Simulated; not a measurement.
# Ni4CeHg, r2SCAN +U: a self-consistent calculation at fixed positions

Program: an electronic-structure code (development build), plane waves with its own PAW datasets. The cell is a known structure type with other elements put in, then strained and with its atoms displaced. It was generated, and needn't be a real material.

## Input

Lengths are in Å, energies in eV and positions fractional. Keys for the starting density, mixing and convergence are left out.

```yaml
crystal:
  lattice:
    - [-0.039052, 3.66969, 3.698933]
    - [3.660418, 0.059833, 3.600048]
    - [3.764545, 3.674932, -0.044294]
  atoms:
    - { symbol: Ni, position: [0.622331, 0.61303, 0.638067], spin: 2.0 }
    - { symbol: Ni, position: [0.119733, 0.635172, 0.627906], spin: 2.0 }
    - { symbol: Ni, position: [0.623264, 0.626094, 0.127267], spin: 2.0 }
    - { symbol: Ni, position: [0.621506, 0.129853, 0.631714], spin: 2.0 }
    - { symbol: Ce, position: [0.274625, 0.252924, 0.244371], spin: 1.0 }
    - { symbol: Hg, position: [0.018075, 0.98416, 0.003449], spin: 0.0 }
kpoints:
  mp_grid: { grid: [4, 4, 4], shift: [0.5, 0.0, 0.5] }
magnetization:
  spin_polarized: true
scf:
  occupations: { method: fermi_dirac }
hamiltonian:
  pseudopotentials: { kind: paw }
  xc: r2scan
  hubbard:
    projectors: atomic
    sites:
      - { species: Ce, l: f, u_eff: 3.7 }
      - { species: Ni, l: d, u_eff: 3.58 }
basis:
  ecutwfc: 500
```

## Result

- Free energy: -43793.9612 eV per cell, -7298.9935 eV per atom (its zero depends on the PAW datasets)
- Energy extrapolated to zero smearing: -43793.9186 eV per cell
- Valence electrons: 104
- k-points at the start of the run: 32
- Spin: collinear
- Total spin moment of the cell: about 0.8 μB

Electrons near each atom are the smooth valence density's integral over a sphere (radii in Å: Ni 1.38, Ce 1.40, Hg 1.40). The spheres may overlap, only waves up to 11 Å⁻¹ are summed, and the values aren't ionic charges. The spin moments are the program's own, from other spheres that don't overlap.

| Atom | Electrons | Spin moment, μB |
|---|---|---|
| Ni 1 | 17.48 | 0.94 |
| Ni 2 | 17.62 | -0.05 |
| Ni 3 | 17.62 | 0.23 |
| Ni 4 | 17.50 | 0.94 |
| Ce 5 | 9.40 | -1.03 |
| Hg 6 | 18.69 | -0.01 |

Long-wave Fourier components of the smooth valence density, as its integral over the cell times exp(-iG·r), in electrons:

| h k l | d, Å | Re | Im |
|---|---|---|---|
| 0 0 1 | 4.308 | -4.60 | 15.8 |
| 1 0 0 | 4.301 | -7.72 | 12.9 |
| 1 1 1 | 4.242 | -6.80 | -14.2 |
| 0 1 0 | 4.150 | -7.04 | 16.1 |
| 0 1 1 | 3.729 | 8.40 | 1.02 |
| 1 1 0 | 3.669 | 10.5 | 0.93 |
| 1 0 1 | 3.642 | 6.84 | -0.97 |
| 1 0 -1 | 2.668 | 14.5 | -0.61 |
| 1 1 2 | 2.629 | 14.5 | -1.80 |
| 2 1 1 | 2.605 | 14.0 | -3.09 |
| 1 -1 0 | 2.582 | 13.9 | -5.14 |
| 1 2 1 | 2.566 | 14.2 | -1.51 |
| 0 1 -1 | 2.565 | 13.8 | 2.27 |
| 0 1 2 | 2.273 | 26.5 | 18.5 |

A later search on this cell and these settings reached a state 24 meV per atom lower, so the state above isn't the ground state. An open f shell has many self-consistent states, and a run often ends in a higher one.
